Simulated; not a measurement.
# Ce2, PBEsol +U with spin-orbit coupling: a self-consistent calculation at fixed positions

Program: an electronic-structure code (development build), plane waves with its own PAW datasets. The cell is strained, with displaced atoms. It was generated, and needn't be a real material.

## Input

Lengths are in Å, energies in eV and positions fractional. Keys for the starting density, mixing and convergence are left out.

```yaml
crystal:
  lattice:
    - [1.57884554, 3.06149224, -0.01405764]
    - [1.60708767, -3.07603879, 0.00957143]
    - [0.00760655, 0.0206356, -5.36084364]
  atoms:
    - { symbol: Ce, position: [0.10339808, 0.85993562, 0.73759045], spin: 1, spin_axis: [0.00142, 0.00385, -0.99999] }
    - { symbol: Ce, position: [0.88464508, 0.08223645, 0.24859462], spin: 1, spin_axis: [0.00142, 0.00385, -0.99999] }
kpoints:
  mp_grid: { grid: [6, 6, 4], shift: [0.5, 0.0, 0.0] }
magnetization:
  noncollinear: true
  spin_orbit: true
scf:
  occupations: { method: fermi_dirac }
hamiltonian:
  pseudopotentials: { kind: paw_fr }
  xc: pbesol
  hubbard:
    projectors: all-electron-ortho-atomic
    sites: [{ species: Ce, l: f, u_eff: 6.14 }]
basis:
  ecutwfc: 420
```

## Result

- Free energy: -12978.6928 eV per cell, -6489.3464 eV per atom (its zero depends on the PAW datasets)
- Energy extrapolated to zero smearing: -12978.6494 eV per cell
- Valence electrons: 24
- k-points at the start of the run: 72
- Spin: spinor wavefunctions
- Total spin moment of the cell: about (0.4, -0.6, 0.0) μB

Electrons near each atom are the smooth valence density's integral over a sphere (radii in Å: Ce 1.40). The spheres may overlap, only waves up to 11 Å⁻¹ are summed, and the values aren't ionic charges. The spin moments are the program's own, under a smooth weight round each atom that overlaps its neighbours', so an atom can show some of a neighbour's spin and they needn't add up to the total.

| Atom | Electrons | Spin moment (x, y, z), μB |
|---|---|---|
| Ce 1 | 9.66 | 0.16, -0.23, 0.01 |
| Ce 2 | 9.66 | 0.16, -0.23, 0.01 |

Eigenvalues of the Hubbard occupation matrices (spin and orbital together):

- Ce 1 4f: 0.00 0.00 0.00 0.00 0.01 0.01 0.01 0.01 0.01 0.01 0.01 0.01 0.01 0.98
- Ce 2 4f: 0.00 0.00 0.00 0.00 0.01 0.01 0.01 0.01 0.01 0.01 0.01 0.01 0.01 0.98

Long-wave Fourier components of the smooth valence density, as its integral over the cell times exp(-iG·r), in electrons:

| h k l | d, Å | Re | Im |
|---|---|---|---|
| 0 0 1 | 5.361 | -0.61 | -0.03 |
| 1 -1 0 | 3.069 | 1.74 | -0.25 |
| 0 1 0 | 2.838 | 6.25 | 1.15 |
| 1 0 0 | 2.817 | 6.33 | 0.24 |
| 0 0 2 | 2.680 | -7.28 | -0.63 |
| 1 -1 1 | 2.672 | 7.05 | -0.71 |
| 1 -1 -1 | 2.654 | -6.96 | 1.32 |
| 0 1 -1 | 2.509 | 3.84 | 0.54 |
| 0 1 1 | 2.507 | -4.11 | -0.94 |
| 1 0 1 | 2.500 | 3.77 | 0.31 |
| 1 0 -1 | 2.487 | -4.07 | 0.02 |
| 1 -1 2 | 2.026 | -0.76 | 0.04 |
| 1 -1 -2 | 2.011 | -0.32 | 0.08 |
| 0 1 -2 | 1.950 | -2.14 | -0.20 |

This state isn't known to be the ground state. An open f shell has many self-consistent states, and a run often ends in a higher one.
